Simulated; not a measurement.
# Sm2O2I2, a composed functional: a self-consistent calculation at fixed positions

Program: an electronic-structure code (development build), plane waves with its own PAW datasets. The cell is a known structure type with other elements put in, at an estimated volume. It was generated, and needn't be a real material.

## Input

Lengths are in Å, energies in eV and positions fractional. Keys for the starting density, mixing and convergence are left out.

```yaml
crystal:
  lattice:
    - [4.179635, 0.0, 0.0]
    - [0.0, 4.179635, 0.0]
    - [0.0, 0.0, 9.481215]
  atoms:
    - { symbol: Sm, position: [0.0, 0.5, 0.13], spin: 5.0 }
    - { symbol: Sm, position: [0.5, 0.0, 0.87], spin: -5.0 }
    - { symbol: O, position: [0.0, 0.0, 0.0], spin: 0.0 }
    - { symbol: O, position: [0.5, 0.5, 0.0], spin: 0.0 }
    - { symbol: I, position: [0.0, 0.5, 0.67], spin: 0.0 }
    - { symbol: I, position: [0.5, 0.0, 0.33], spin: 0.0 }
kpoints:
  mp_grid: { grid: [4, 4, 2], shift: [0, 0, 0] }
magnetization:
  spin_polarized: true
scf:
  occupations: { method: fermi_dirac }
hamiltonian:
  pseudopotentials: { kind: paw }
  xc:
    exchange: pbe
    correlation: pbe
    exx: { coeff: 0.39, omega: 0.217 }
basis:
  ecutwfc: 420
```

## Result

- Free energy: -32681.6701 eV per cell, -5446.9450 eV per atom (its zero depends on the PAW datasets)
- Energy extrapolated to zero smearing: -32681.6701 eV per cell
- Valence electrons: 78
- k-points at the start of the run: 12
- Spin: collinear
- Total spin moment of the cell: about 0.0 μB

Electrons near each atom are the smooth valence density's integral over a sphere (radii in Å: Sm 1.40, O 0.95, I 1.40). The spheres may overlap, only waves up to 11 Å⁻¹ are summed, and the values aren't ionic charges. The spin moments are the program's own, from other spheres that don't overlap.

| Atom | Electrons | Spin moment, μB |
|---|---|---|
| Sm 1 | 13.38 | 4.94 |
| Sm 2 | 13.38 | -4.94 |
| O 3 | 5.70 | 0.00 |
| O 4 | 5.70 | 0.00 |
| I 5 | 15.14 | 0.01 |
| I 6 | 15.14 | -0.01 |

Long-wave Fourier components of the smooth valence density, as its integral over the cell times exp(-iG·r), in electrons:

| h k l | d, Å | Re | Im |
|---|---|---|---|
| 0 0 1 | 9.481 | 16.4 | 0.00 |
| 0 0 2 | 4.741 | -4.78 | 0.00 |
| 0 1 1 | 3.825 | 0.00 | -6.29 |
| 0 1 -1 | 3.825 | 0.00 | 6.29 |
| 1 0 1 | 3.825 | 0.00 | 6.29 |
| 1 0 -1 | 3.825 | 0.00 | -6.29 |
| 0 0 3 | 3.160 | 16.7 | 0.00 |
| 0 1 2 | 3.135 | 0.00 | 35.5 |
| 0 1 -2 | 3.135 | 0.00 | -35.5 |
| 1 0 2 | 3.135 | 0.00 | -35.5 |
| 1 0 -2 | 3.135 | 0.00 | 35.5 |
| 1 1 0 | 2.955 | -27.6 | 0.00 |
| 1 -1 0 | 2.955 | -27.6 | -0.01 |
| 1 1 1 | 2.821 | 7.00 | -0.01 |

This state isn't known to be the ground state. An open f shell has many self-consistent states, and a run often ends in a higher one.
